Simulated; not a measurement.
# HBr, revPBE: a self-consistent calculation at fixed positions

Program: an electronic-structure code (development build), plane waves with its own PAW datasets. The cell is strained, with displaced atoms. It was generated, and needn't be a real material.

## Input

Lengths are in Å, energies in eV and positions fractional. Keys for the starting density, mixing and convergence are left out.

```yaml
crystal:
  lattice:
    - [-2.781044, 2.82551, -0.002499]
    - [2.780424, -0.003298, 3.022332]
    - [2.764566, 2.809281, 0.011461]
  atoms:
    - { symbol: H, position: [0.996643, 0.007284, 0.997689] }
    - { symbol: Br, position: [0.48221, 0.970766, 0.521486] }
kpoints:
  mp_grid: { grid: [5, 6, 6], shift: [0.0, 0.0, 0.5] }
magnetization:
  spin_polarized: false
scf:
  occupations: { method: gaussian, width: 0.1152 }
  lower_state_search: "off"
hamiltonian:
  pseudopotentials: { kind: paw }
  xc: revpbe
basis:
  ecutwfc: 420
```

## Result

- Free energy: -2801.2176 eV per cell, -1400.6088 eV per atom (its zero depends on the PAW datasets)
- Energy extrapolated to zero smearing: -2801.2148 eV per cell
- Valence electrons: 8
- k-points at the start of the run: 90
- Spin: not polarised

Electrons near each atom are the smooth valence density's integral over a sphere (radii in Å: H 0.66, Br 1.40). The spheres may overlap, only waves up to 11 Å⁻¹ are summed, and the values aren't ionic charges.

| Atom | Electrons |
|---|---|
| H 1 | 0.34 |
| Br 2 | 5.79 |

Long-wave Fourier components of the smooth valence density, as its integral over the cell times exp(-iG·r), in electrons:

| h k l | d, Å | Re | Im |
|---|---|---|---|
| 1 -1 0 | 3.315 | -2.77 | 0.28 |
| 1 0 0 | 3.310 | -2.75 | -0.36 |
| 0 1 1 | 3.308 | -2.77 | -0.18 |
| 0 0 1 | 3.290 | -2.72 | 0.46 |
| 0 1 0 | 3.015 | 3.20 | 0.48 |
| 1 0 1 | 2.817 | 2.88 | -0.04 |
| 1 -1 -1 | 2.773 | 2.80 | 0.17 |
| 1 1 1 | 2.062 | 1.12 | 0.14 |
| 1 -1 1 | 2.055 | 1.10 | -0.15 |
| 1 -2 -1 | 2.046 | 1.09 | -0.07 |
| 1 0 -1 | 2.036 | 1.05 | 0.20 |
| 2 -1 0 | 1.982 | 0.96 | 0.05 |
| 0 1 2 | 1.970 | 0.93 | -0.06 |
| 0 2 1 | 1.795 | -0.12 | -0.08 |

This state isn't known to be the ground state.
